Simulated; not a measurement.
# Al4Cu2Mg2, PBE with spin-orbit coupling: a self-consistent calculation at fixed positions

Program: an electronic-structure code (development build), plane waves with its own PAW datasets. The cell is strained, with displaced atoms. It was generated, and needn't be a real material.

## Input

Lengths are in Å, energies in eV and positions fractional. Keys for the starting density, mixing and convergence are left out.

```yaml
crystal:
  lattice:
    - [3.996342, 0.001611, -0.001379]
    - [1.996311, -4.629704, 0.001668]
    - [0.002449, 0.003625, -7.099935]
  atoms:
    - { symbol: Al, position: [0.359632, 0.292101, 0.936041] }
    - { symbol: Al, position: [0.6253, 0.728186, 0.439698] }
    - { symbol: Al, position: [0.641703, 0.720997, 0.058287] }
    - { symbol: Al, position: [0.375598, 0.267319, 0.557616] }
    - { symbol: Cu, position: [0.764202, 0.440537, 0.751133], spin: 1, spin_axis: [0.00034, 0.00051, -1.0] }
    - { symbol: Cu, position: [0.218039, 0.561357, 0.250771], spin: 1, spin_axis: [0.00034, 0.00051, -1.0] }
    - { symbol: Mg, position: [0.047435, 0.873145, 0.765543] }
    - { symbol: Mg, position: [0.925825, 0.112792, 0.246325] }
kpoints:
  mp_grid: { grid: [5, 4, 3], shift: [0.0, 0.5, 0.5] }
magnetization:
  noncollinear: true
  spin_orbit: true
scf:
  occupations: { method: gaussian, width: 0.0813 }
hamiltonian:
  pseudopotentials: { kind: paw_fr }
  xc: pbe
basis:
  ecutwfc: 420
```

## Result

- Free energy: -19250.0632 eV per cell, -2406.2579 eV per atom (its zero depends on the PAW datasets)
- Energy extrapolated to zero smearing: -19250.0615 eV per cell
- Valence electrons: 70
- k-points at the start of the run: 60
- Spin: spinor wavefunctions, with every site's spin moment under 0.01 μB

Electrons near each atom are the smooth valence density's integral over a sphere (radii in Å: Al 1.40, Cu 1.40, Mg 1.40). The spheres may overlap, only waves up to 11 Å⁻¹ are summed, and the values aren't ionic charges.

| Atom | Electrons |
|---|---|
| Al 1 | 2.23 |
| Al 2 | 2.19 |
| Al 3 | 2.22 |
| Al 4 | 2.19 |
| Cu 5 | 18.83 |
| Cu 6 | 18.81 |
| Mg 7 | 8.97 |
| Mg 8 | 8.97 |

Long-wave Fourier components of the smooth valence density, as the integral over the cell of the density times exp(-iG·r), in electrons:

| h k l | d, Å | Re | Im |
|---|---|---|---|
| 0 0 1 | 7.100 | 1.13 | 0.00 |
| 0 1 0 | 4.630 | -20.1 | 0.75 |
| 0 1 -1 | 3.880 | -2.43 | 1.01 |
| 0 1 1 | 3.877 | 3.28 | -0.20 |
| 1 0 0 | 3.670 | 16.1 | 1.48 |
| 1 1 0 | 3.668 | 19.1 | 2.27 |
| 0 0 2 | 3.550 | -43.6 | 1.59 |
| 1 0 1 | 3.262 | -22.7 | -1.20 |
| 1 1 1 | 3.259 | 24.1 | 0.93 |
| 1 0 -1 | 3.259 | 24.6 | 1.32 |
| 1 1 -1 | 3.259 | -22.5 | -0.60 |
| 0 1 -2 | 2.819 | 17.3 | -0.84 |
| 0 1 2 | 2.816 | 15.0 | -0.16 |
| 1 0 2 | 2.553 | -15.7 | -0.28 |

This state isn't known to be the ground state.
